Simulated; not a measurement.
# Sr2Mg2F8, a composed functional: a self-consistent calculation at fixed positions

Program: an electronic-structure code (development build), plane waves with its own PAW datasets. The cell is strained, with displaced atoms. It was generated, and needn't be a real material.

## Input

Lengths are in Å, energies in eV and positions fractional. Keys for the starting density, mixing and convergence are left out.

```yaml
crystal:
  lattice:
    - [4.049455, 0.003494, -0.027439]
    - [2.018299, -7.339405, 0.015452]
    - [0.039295, 0.022704, -5.693373]
  atoms:
    - { symbol: Sr, position: [0.335643, 0.323812, 0.957643] }
    - { symbol: Sr, position: [0.659749, 0.680982, 0.42512] }
    - { symbol: Mg, position: [0.917518, 0.153256, 0.405948] }
    - { symbol: Mg, position: [0.123189, 0.819215, 0.896996] }
    - { symbol: F, position: [0.798844, 0.336847, 0.666019] }
    - { symbol: F, position: [0.197361, 0.662475, 0.195581] }
    - { symbol: F, position: [0.041594, 0.932456, 0.592975] }
    - { symbol: F, position: [0.970052, 0.074208, 0.079835] }
    - { symbol: F, position: [0.823444, 0.395164, 0.221468] }
    - { symbol: F, position: [0.238421, 0.586218, 0.719319] }
    - { symbol: F, position: [0.419631, 0.165273, 0.380368] }
    - { symbol: F, position: [0.574849, 0.825943, 0.87314] }
kpoints:
  mp_grid: { grid: [5, 3, 3], shift: [0.0, 0.5, 0.0] }
magnetization:
  spin_polarized: false
scf:
  occupations: { method: methfessel_paxton, width: 0.1259 }
  lower_state_search: "off"
hamiltonian:
  pseudopotentials: { kind: paw }
  xc: { exchange: { rpw86: 0.42, b88: 0.58 }, correlation: pbesol }
basis:
  ecutwfc: 420
```

## Result

- Free energy: -17543.2441 eV per cell, -1461.9370 eV per atom (its zero depends on the PAW datasets)
- Energy extrapolated to zero smearing: -17543.2441 eV per cell
- Valence electrons: 96
- k-points at the start of the run: 23
- Spin: not polarised

Electrons near each atom are the smooth valence density's integral over a sphere (radii in Å: Sr 1.40, Mg 1.40, F 0.96). The spheres may overlap, only waves up to 11 Å⁻¹ are summed, and the values aren't ionic charges.

| Atom | Electrons |
|---|---|
| Sr 1 | 7.99 |
| Sr 2 | 8.00 |
| Mg 3 | 9.86 |
| Mg 4 | 9.90 |
| F 5 | 6.73 |
| F 6 | 6.74 |
| F 7 | 6.76 |
| F 8 | 6.74 |
| F 9 | 6.75 |
| F 10 | 6.75 |
| F 11 | 6.74 |
| F 12 | 6.75 |

Long-wave Fourier components of the smooth valence density, as its integral over the cell times exp(-iG·r), in electrons:

| h k l | d, Å | Re | Im |
|---|---|---|---|
| 0 1 0 | 7.341 | 2.28 | 0.06 |
| 0 0 1 | 5.693 | -0.90 | -0.85 |
| 0 1 -1 | 4.516 | 10.9 | 6.72 |
| 0 1 1 | 4.481 | -12.8 | 7.09 |
| 1 0 0 | 3.905 | 14.2 | -2.89 |
| 1 1 0 | 3.902 | 21.6 | -2.22 |
| 0 2 0 | 3.671 | -14.7 | -1.29 |
| 1 0 1 | 3.244 | 5.91 | -13.7 |
| 1 1 1 | 3.235 | -6.60 | 10.3 |
| 1 1 -1 | 3.202 | 5.12 | 4.71 |
| 1 0 -1 | 3.197 | -7.16 | -9.39 |
| 1 -1 0 | 3.122 | -2.84 | 2.60 |
| 1 2 0 | 3.117 | 0.81 | -0.19 |
| 0 2 -1 | 3.096 | 17.9 | 13.4 |

This state isn't known to be the ground state.
